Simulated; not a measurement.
# As2KSc, PBE: a self-consistent calculation at fixed positions

Program: an electronic-structure code (development build), plane waves with its own PAW datasets. The cell is a known structure type with other elements put in, then strained and with its atoms displaced. It was generated, and needn't be a real material.

## Input

Lengths are in Å, energies in eV and positions fractional. Keys for the starting density, mixing and convergence are left out.

```yaml
crystal:
  lattice:
    - [1.97484, 3.58455, -0.177167]
    - [-2.167589, 3.695834, -0.025878]
    - [-0.209737, -2.639097, 7.215673]
  atoms:
    - { symbol: As, position: [0.245096, 0.26635, 0.796326] }
    - { symbol: As, position: [0.738529, 0.781482, 0.194827] }
    - { symbol: K, position: [0.448539, 0.492572, 0.494652] }
    - { symbol: Sc, position: [0.001213, 0.034983, 0.004137] }
kpoints:
  mp_grid: { grid: [5, 5, 3], shift: [0.0, 0.0, 0.0] }
magnetization:
  spin_polarized: false
scf:
  occupations: { method: fermi_dirac }
  lower_state_search: "off"
hamiltonian:
  pseudopotentials: { kind: paw }
  xc: pbe
basis:
  ecutwfc: 420
```

## Result

- Free energy: -13387.8200 eV per cell, -3346.9550 eV per atom (its zero depends on the PAW datasets)
- Energy extrapolated to zero smearing: -13387.7736 eV per cell
- Valence electrons: 50
- k-points at the start of the run: 38
- Spin: not polarised

Electrons near each atom are the smooth valence density's integral over a sphere (radii in Å: As 1.40, K 1.40, Sc 1.40). The spheres may overlap, only waves up to 11 Å⁻¹ are summed, and the values aren't ionic charges.

| Atom | Electrons |
|---|---|
| As 1 | 13.94 |
| As 2 | 14.01 |
| K 3 | 7.91 |
| Sc 4 | 9.51 |

Long-wave Fourier components of the smooth valence density, as its integral over the cell times exp(-iG·r), in electrons:

| h k l | d, Å | Re | Im |
|---|---|---|---|
| 0 0 1 | 7.124 | 10.6 | -0.28 |
| 0 1 0 | 3.650 | 2.28 | -2.02 |
| 1 1 -1 | 3.616 | -6.05 | -2.45 |
| 0 0 2 | 3.562 | -5.09 | -1.00 |
| 0 1 -1 | 3.439 | -7.62 | 2.35 |
| 1 0 -1 | 3.428 | -8.48 | 1.25 |
| 1 0 0 | 3.408 | 1.10 | -1.85 |
| 1 1 0 | 3.376 | -9.60 | 2.59 |
| 1 1 -2 | 3.092 | 27.2 | -2.08 |
| 0 1 1 | 3.086 | 31.0 | -3.57 |
| 1 0 -2 | 2.845 | -9.86 | -0.92 |
| 1 0 1 | 2.811 | 28.3 | 2.89 |
| 0 1 -2 | 2.738 | -10.6 | 1.55 |
| 1 1 1 | 2.688 | -4.00 | -2.84 |

This state isn't known to be the ground state.
